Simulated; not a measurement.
# F6CoSn, r2SCAN: a self-consistent calculation at fixed positions

Program: an electronic-structure code (development build), plane waves with its own PAW datasets. The cell matches entry 1537435 of the Crystallography Open Database, at 0.980 times its volume per atom.

## Input

Lengths are in Å, energies in eV and positions fractional. Keys for the starting density, mixing and convergence are left out.

```yaml
crystal:
  lattice:
    - [2.58832342, 1.49437307, 4.61371257]
    - [-2.58832342, 1.49437307, 4.61371257]
    - [0.0, -2.98873621, 4.61371257]
  atoms:
    - { symbol: F, position: [0.421, 0.809, 0.019] }
    - { symbol: F, position: [0.019, 0.421, 0.809] }
    - { symbol: F, position: [0.809, 0.019, 0.421] }
    - { symbol: F, position: [0.579, 0.191, 0.981] }
    - { symbol: F, position: [0.981, 0.579, 0.191] }
    - { symbol: F, position: [0.191, 0.981, 0.579] }
    - { symbol: Co, position: [0.5, 0.5, 0.5] }
    - { symbol: Sn, position: [0.0, 0.0, 0.0] }
kpoints:
  mp_grid: { grid: [4, 4, 4], shift: [0.0, 0.0, 0.0] }
magnetization:
  spin_polarized: true
scf:
  occupations: { method: fermi_dirac }
hamiltonian:
  pseudopotentials: { kind: paw }
  xc: r2scan
basis:
  ecutwfc: 500
```

## Result

- Free energy: -16029.6671 eV per cell, -2003.7084 eV per atom (its zero depends on the PAW datasets)
- Energy extrapolated to zero smearing: -16029.6671 eV per cell
- Valence electrons: 73
- k-points at the start of the run: 14
- Spin: collinear
- Total spin moment of the cell: about 3.0 μB

Electrons near each atom are the smooth valence density's integral over a sphere (radii in Å: F 0.96, Co 1.39, Sn 1.40). The spheres may overlap, only waves up to 11 Å⁻¹ are summed, and the values aren't ionic charges. The spin moments are the program's own, from other spheres that don't overlap.

| Atom | Electrons | Spin moment, μB |
|---|---|---|
| F 1 | 6.73 | 0.02 |
| F 2 | 6.73 | 0.02 |
| F 3 | 6.73 | 0.02 |
| F 4 | 6.73 | 0.02 |
| F 5 | 6.73 | 0.02 |
| F 6 | 6.73 | 0.02 |
| Co 7 | 15.36 | 2.77 |
| Sn 8 | 12.88 | 0.00 |

Long-wave Fourier components of the smooth valence density, as its integral over the cell times exp(-iG·r), in electrons:

| h k l | d, Å | Re | Im |
|---|---|---|---|
| 1 1 1 | 4.614 | -3.69 | 0.00 |
| 0 1 0 | 4.265 | 2.00 | 0.00 |
| 0 0 1 | 4.265 | 2.00 | 0.00 |
| 1 0 0 | 4.265 | 2.00 | 0.00 |
| 0 1 1 | 3.763 | 18.7 | 0.00 |
| 1 0 1 | 3.763 | 18.7 | 0.00 |
| 1 1 0 | 3.763 | 18.7 | 0.00 |
| 1 1 2 | 2.739 | 22.8 | 0.00 |
| 1 2 1 | 2.739 | 22.8 | 0.00 |
| 2 1 1 | 2.739 | 22.8 | 0.00 |
| 0 1 -1 | 2.588 | 5.15 | 0.00 |
| 1 0 -1 | 2.588 | 5.15 | 0.00 |
| 1 -1 0 | 2.588 | 5.15 | 0.00 |
| 1 2 2 | 2.355 | -8.94 | 0.00 |

This state isn't known to be the ground state.
